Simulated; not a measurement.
# PuPd3, r2SCAN: a self-consistent calculation at fixed positions

Program: an electronic-structure code (development build), plane waves with its own PAW datasets. The cell matches entry 1522321 of the Crystallography Open Database, at 1.021 times its volume per atom.

## Input

Lengths are in Å, energies in eV and positions fractional. Keys for the starting density, mixing and convergence are left out.

```yaml
crystal:
  lattice:
    - [4.104766, 0.0, 0.0]
    - [0.0, 4.104766, 0.0]
    - [0.0, 0.0, 4.104766]
  atoms:
    - { symbol: Pu, position: [0.0, 0.0, 0.0] }
    - { symbol: Pd, position: [0.0, 0.5, 0.5] }
    - { symbol: Pd, position: [0.5, 0.0, 0.5] }
    - { symbol: Pd, position: [0.5, 0.5, 0.0] }
kpoints:
  mp_grid: { grid: [5, 5, 5], shift: [0.5, 0.5, 0.5] }
magnetization:
  spin_polarized: false
scf:
  occupations: { method: gaussian, width: 0.0166 }
  lower_state_search: "off"
hamiltonian:
  pseudopotentials: { kind: paw }
  xc: r2scan
basis:
  ecutwfc: 500
```

## Result

- Free energy: -36035.5604 eV per cell, -9008.8901 eV per atom (its zero depends on the PAW datasets)
- Energy extrapolated to zero smearing: -36035.5596 eV per cell
- Valence electrons: 70
- k-points at the start of the run: 10
- Spin: not polarised

Electrons near each atom are the smooth valence density's integral over a sphere (radii in Å: Pu 1.40, Pd 1.40). The spheres may overlap, only waves up to 11 Å⁻¹ are summed, and the values aren't ionic charges.

| Atom | Electrons |
|---|---|
| Pu 1 | 13.34 |
| Pd 2 | 17.41 |
| Pd 3 | 17.41 |
| Pd 4 | 17.41 |

Long-wave Fourier components of the smooth valence density, as the integral over the cell of the density times exp(-iG·r), in electrons:

| h k l | d, Å | Re | Im |
|---|---|---|---|
| 0 0 1 | 4.105 | -3.94 | 0.00 |
| 0 1 0 | 4.105 | -3.94 | 0.00 |
| 1 0 0 | 4.105 | -3.94 | 0.00 |
| 0 1 1 | 2.902 | -4.31 | 0.00 |
| 0 1 -1 | 2.902 | -4.31 | 0.00 |
| 1 0 1 | 2.902 | -4.31 | 0.00 |
| 1 0 -1 | 2.902 | -4.31 | 0.00 |
| 1 1 0 | 2.902 | -4.31 | 0.00 |
| 1 -1 0 | 2.902 | -4.31 | 0.00 |
| 1 1 1 | 2.370 | 32.8 | 0.00 |
| 1 1 -1 | 2.370 | 32.8 | 0.00 |
| 1 -1 1 | 2.370 | 32.8 | 0.00 |
| 1 -1 -1 | 2.370 | 32.8 | 0.00 |
| 0 0 2 | 2.052 | 26.7 | 0.00 |

This state isn't known to be the ground state.
